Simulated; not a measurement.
# SrAs4Rh6, a composed functional: a self-consistent calculation at fixed positions

Program: an electronic-structure code (development build), plane waves with its own PAW datasets. The cell is a slab in vacuum. It was generated, and needn't be a real material.

## Input

Lengths are in Å, energies in eV and positions fractional. Keys for the starting density, mixing and convergence are left out.

```yaml
crystal:
  lattice:
    - [7.078029, 0.0, 0.0]
    - [0.034435, 3.774928, 0.0]
    - [0.0, 0.0, 13.506424]
  atoms:
    - { symbol: Sr, position: [0.864211, 0.983533, 0.13135] }
    - { symbol: As, position: [0.552117, 0.597154, 0.054704] }
    - { symbol: As, position: [0.12645, 0.484614, 0.047536] }
    - { symbol: As, position: [0.890568, 0.47776, 0.30976] }
    - { symbol: Rh, position: [0.632216, 0.980424, 0.358643] }
    - { symbol: Rh, position: [0.05739, 0.004659, 0.362193] }
    - { symbol: Rh, position: [0.391477, 0.02031, 0.096655] }
    - { symbol: As, position: [0.322523, 0.936731, 0.2838] }
    - { symbol: Rh, position: [0.161744, 0.514961, 0.211633] }
    - { symbol: Rh, position: [0.52379, 0.537947, 0.215836] }
    - { symbol: Rh, position: [0.364492, 0.56066, 0.406251] }
kpoints:
  mp_grid: { grid: [3, 5, 1], shift: [0.5, 0.0, 0.0] }
magnetization:
  spin_polarized: false
scf:
  occupations: { method: fermi_dirac }
  lower_state_search: "off"
hamiltonian:
  pseudopotentials: { kind: paw }
  xc: { exchange: r2scan, correlation: pbe }
basis:
  ecutwfc: 500
```

## Result

- Free energy: -61496.6949 eV per cell, -5590.6086 eV per atom (its zero depends on the PAW datasets)
- Energy extrapolated to zero smearing: -61496.5844 eV per cell
- Valence electrons: 172
- k-points at the start of the run: 8
- Spin: not polarised

Electrons near each atom are the smooth valence density's integral over a sphere (radii in Å: Sr 1.40, As 1.40, Rh 1.40). The spheres may overlap, only waves up to 11 Å⁻¹ are summed, and the values aren't ionic charges.

| Atom | Electrons |
|---|---|
| Sr 1 | 8.22 |
| As 2 | 15.04 |
| As 3 | 14.30 |
| As 4 | 14.62 |
| Rh 5 | 16.24 |
| Rh 6 | 16.69 |
| Rh 7 | 16.81 |
| As 8 | 15.53 |
| Rh 9 | 17.00 |
| Rh 10 | 16.83 |
| Rh 11 | 16.34 |

Long-wave Fourier components of the smooth valence density, as its integral over the cell times exp(-iG·r), in electrons:

| h k l | d, Å | Re | Im |
|---|---|---|---|
| 0 0 1 | 13.506 | 11.9 | -121 |
| 1 0 0 | 7.078 | -18.7 | -29.1 |
| 0 0 2 | 6.753 | -23.3 | 6.94 |
| 1 0 1 | 6.269 | -25.6 | 3.80 |
| 1 0 -1 | 6.269 | 10.8 | -16.3 |
| 1 0 2 | 4.886 | -12.2 | 9.93 |
| 1 0 -2 | 4.886 | 0.60 | -10.2 |
| 0 0 3 | 4.502 | 33.0 | -27.9 |
| 1 0 3 | 3.799 | 3.80 | 15.1 |
| 1 0 -3 | 3.799 | 11.7 | -6.77 |
| 0 1 0 | 3.775 | -14.6 | 17.5 |
| 0 1 1 | 3.636 | -3.58 | 6.79 |
| 0 1 -1 | 3.636 | -27.0 | -6.49 |
| 2 0 0 | 3.539 | 18.5 | -3.59 |

This state isn't known to be the ground state.
